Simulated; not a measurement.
# Se2O6Pb2, PBE: a self-consistent calculation at fixed positions

Program: an electronic-structure code (development build), plane waves with its own PAW datasets. The cell is strained, with displaced atoms. It was generated, and needn't be a real material.

## Input

Lengths are in Å, energies in eV and positions fractional. Keys for the starting density, mixing and convergence are left out.

```yaml
crystal:
  lattice:
    - [4.58619, 0.00615, -0.003934]
    - [0.007464, 5.600962, -0.004959]
    - [-1.892335, -0.008242, 6.462837]
  atoms:
    - { symbol: Se, position: [0.094251, 0.733681, 0.164591] }
    - { symbol: Se, position: [0.912079, 0.24763, 0.840243] }
    - { symbol: O, position: [0.69783, 0.74982, 0.123606] }
    - { symbol: O, position: [0.294309, 0.251822, 0.874234] }
    - { symbol: Pb, position: [0.648379, 0.24665, 0.290015] }
    - { symbol: Pb, position: [0.363932, 0.752328, 0.696695] }
    - { symbol: O, position: [0.202365, 0.512682, 0.330084] }
    - { symbol: O, position: [0.779279, 0.01504, 0.660997] }
    - { symbol: O, position: [0.81782, 0.493312, 0.675179] }
    - { symbol: O, position: [0.185764, 0.981503, 0.32421] }
kpoints:
  mp_grid: { grid: [4, 3, 3], shift: [0.0, 0.0, 0.0] }
magnetization:
  spin_polarized: false
scf:
  occupations: { method: fermi_dirac }
  lower_state_search: "off"
hamiltonian:
  pseudopotentials: { kind: paw }
  xc: pbe
basis:
  ecutwfc: 420
```

## Result

- Free energy: -38150.7895 eV per cell, -3815.0789 eV per atom (its zero depends on the PAW datasets)
- Energy extrapolated to zero smearing: -38150.7895 eV per cell
- Valence electrons: 96
- k-points at the start of the run: 19
- Spin: not polarised

Electrons near each atom are the smooth valence density's integral over a sphere (radii in Å: Se 1.40, O 0.95, Pb 1.40). The spheres may overlap, only waves up to 11 Å⁻¹ are summed, and the values aren't ionic charges.

| Atom | Electrons |
|---|---|
| Se 1 | 16.74 |
| Se 2 | 16.48 |
| O 3 | 5.65 |
| O 4 | 5.70 |
| Pb 5 | 11.70 |
| Pb 6 | 11.73 |
| O 7 | 5.79 |
| O 8 | 5.67 |
| O 9 | 5.68 |
| O 10 | 5.69 |

Long-wave Fourier components of the smooth valence density, as its integral over the cell times exp(-iG·r), in electrons:

| h k l | d, Å | Re | Im |
|---|---|---|---|
| 0 0 1 | 6.461 | 5.38 | -0.61 |
| 0 1 0 | 5.601 | -0.91 | 0.30 |
| 1 0 0 | 4.400 | 12.6 | 0.08 |
| 0 1 -1 | 4.236 | -12.6 | -1.99 |
| 1 0 -1 | 4.234 | 16.6 | 0.75 |
| 0 1 1 | 4.229 | 10.7 | -0.36 |
| 1 1 0 | 3.464 | 16.2 | 0.52 |
| 1 -1 0 | 3.457 | -19.5 | 2.22 |
| 1 1 -1 | 3.383 | -29.6 | 1.32 |
| 1 -1 -1 | 3.373 | 28.1 | -0.96 |
| 1 0 1 | 3.237 | 0.40 | -0.47 |
| 0 0 2 | 3.231 | -33.1 | -1.11 |
| 1 0 -2 | 3.046 | -9.45 | -1.70 |
| 1 1 1 | 2.804 | 18.1 | -1.94 |

This state isn't known to be the ground state.
